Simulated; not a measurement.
# P2Cs4Be, a composed functional: a self-consistent calculation at fixed positions

Program: an electronic-structure code (development build), plane waves with its own PAW datasets. The cell is disordered. It was generated, and needn't be a real material.

## Input

Lengths are in Å, energies in eV and positions fractional. Keys for the starting density, mixing and convergence are left out.

```yaml
crystal:
  lattice:
    - [4.989423, -0.637301, -0.539954]
    - [0.559308, 7.870277, 0.687955]
    - [0.725426, 0.359129, 7.035075]
  atoms:
    - { symbol: P, position: [0.540745, 0.179192, 0.305285] }
    - { symbol: P, position: [0.660087, 0.463796, 0.071868] }
    - { symbol: Cs, position: [0.16498, 0.247448, 0.922945] }
    - { symbol: Cs, position: [0.659728, 0.49735, 0.530289] }
    - { symbol: Cs, position: [0.629984, 0.86393, 0.083002] }
    - { symbol: Cs, position: [0.168122, 0.897563, 0.562373] }
    - { symbol: Be, position: [0.025191, 0.629809, 0.923554] }
kpoints:
  mp_grid: { grid: [4, 3, 3], shift: [0.0, 0.0, 0.5] }
magnetization:
  spin_polarized: false
scf:
  occupations: { method: cold, width: 0.0508 }
  lower_state_search: "off"
hamiltonian:
  pseudopotentials: { kind: paw }
  xc:
    exchange: { pbe: { weight: 1.0, kappa: 0.469, mu: 0.2684 } }
    correlation: pbe
basis:
  ecutwfc: 420
```

## Result

- Free energy: -24405.3982 eV per cell, -3486.4855 eV per atom (its zero depends on the PAW datasets)
- Energy extrapolated to zero smearing: -24405.3985 eV per cell
- Valence electrons: 48
- k-points at the start of the run: 19
- Spin: not polarised

Electrons near each atom are the smooth valence density's integral over a sphere (radii in Å: P 1.39, Cs 1.40, Be 1.31). The spheres may overlap, only waves up to 11 Å⁻¹ are summed, and the values aren't ionic charges.

| Atom | Electrons |
|---|---|
| P 1 | 4.22 |
| P 2 | 4.28 |
| Cs 3 | 6.71 |
| Cs 4 | 6.70 |
| Cs 5 | 6.71 |
| Cs 6 | 6.69 |
| Be 7 | 1.43 |

Long-wave Fourier components of the smooth valence density, as its integral over the cell times exp(-iG·r), in electrons:

| h k l | d, Å | Re | Im |
|---|---|---|---|
| 0 1 0 | 7.822 | -0.10 | -1.40 |
| 0 0 1 | 7.008 | 2.86 | -1.47 |
| 0 1 1 | 5.637 | -0.28 | -5.10 |
| 1 0 0 | 5.048 | -5.51 | 2.90 |
| 0 1 -1 | 4.883 | 0.70 | -1.34 |
| 1 -1 0 | 4.370 | 5.15 | -8.06 |
| 1 1 0 | 4.123 | -0.84 | -6.99 |
| 1 0 -1 | 4.100 | -6.27 | -6.10 |
| 1 0 1 | 4.092 | 6.46 | 8.18 |
| 0 2 0 | 3.911 | 1.32 | 6.70 |
| 1 -1 -1 | 3.853 | 1.95 | 8.76 |
| 1 1 1 | 3.675 | -7.65 | 2.92 |
| 0 2 1 | 3.645 | -7.27 | 0.47 |
| 1 -1 1 | 3.579 | 3.40 | 12.9 |

This state isn't known to be the ground state.
